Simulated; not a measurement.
# GdS, r2SCAN with spin-orbit coupling: a self-consistent calculation at fixed positions

Program: an electronic-structure code (development build), plane waves with its own PAW datasets. The cell is a known structure type with other elements put in, at an estimated volume. It was generated, and needn't be a real material.

## Input

Lengths are in Å, energies in eV and positions fractional. Keys for the starting density, mixing and convergence are left out.

```yaml
crystal:
  lattice:
    - [0.0, 2.786222, 2.786222]
    - [2.786222, 0.0, 2.786222]
    - [2.786222, 2.786222, 0.0]
  atoms:
    - { symbol: Gd, position: [0.0, 0.0, 0.0], spin: 7, spin_axis: [0.70711, 0.70711, 0.0] }
    - { symbol: S, position: [0.5, 0.5, 0.5] }
kpoints:
  mp_grid: { grid: [6, 6, 6], shift: [0.0, 0.0, 0.0] }
magnetization:
  noncollinear: true
  spin_orbit: true
scf:
  occupations: { method: fermi_dirac, width: 0.0221 }
hamiltonian:
  pseudopotentials: { kind: paw_fr }
  xc: r2scan
basis:
  ecutwfc: 500
```

## Result

- Free energy: -10237.4274 eV per cell, -5118.7137 eV per atom (its zero depends on the PAW datasets)
- Energy extrapolated to zero smearing: -10237.4267 eV per cell
- Valence electrons: 24
- k-points at the start of the run: 46
- Spin: spinor wavefunctions
- Total spin moment of the cell: about (5.0, 5.0, 0.0) μB

Electrons near each atom are the smooth valence density's integral over a sphere (radii in Å: Gd 1.40, S 1.32). The spheres may overlap, only waves up to 11 Å⁻¹ are summed, and the values aren't ionic charges. The spin moments are the program's own, under a smooth weight round each atom that overlaps its neighbours', so an atom can show some of a neighbour's spin and they needn't add up to the total.

| Atom | Electrons | Spin moment (x, y, z), μB |
|---|---|---|
| Gd 1 | 15.77 | 4.72, 4.72, 0.00 |
| S 2 | 5.55 | -0.01, -0.01, 0.00 |

Long-wave Fourier components of the smooth valence density, as its integral over the cell times exp(-iG·r), in electrons:

| h k l | d, Å | Re | Im |
|---|---|---|---|
| 0 0 1 | 3.217 | 8.02 | 0.00 |
| 0 1 0 | 3.217 | 8.02 | 0.00 |
| 1 0 0 | 3.217 | 8.02 | 0.00 |
| 1 1 1 | 3.217 | 8.02 | 0.00 |
| 0 1 1 | 2.786 | 12.0 | 0.00 |
| 1 0 1 | 2.786 | 12.0 | 0.00 |
| 1 1 0 | 2.786 | 12.0 | 0.00 |
| 0 1 -1 | 1.970 | 7.08 | 0.00 |
| 1 0 -1 | 1.970 | 7.08 | 0.00 |
| 1 1 2 | 1.970 | 7.08 | 0.00 |
| 1 -1 0 | 1.970 | 7.08 | 0.00 |
| 1 2 1 | 1.970 | 7.08 | 0.00 |
| 2 1 1 | 1.970 | 7.08 | 0.00 |
| 0 1 2 | 1.680 | 4.56 | 0.00 |

This state isn't known to be the ground state.
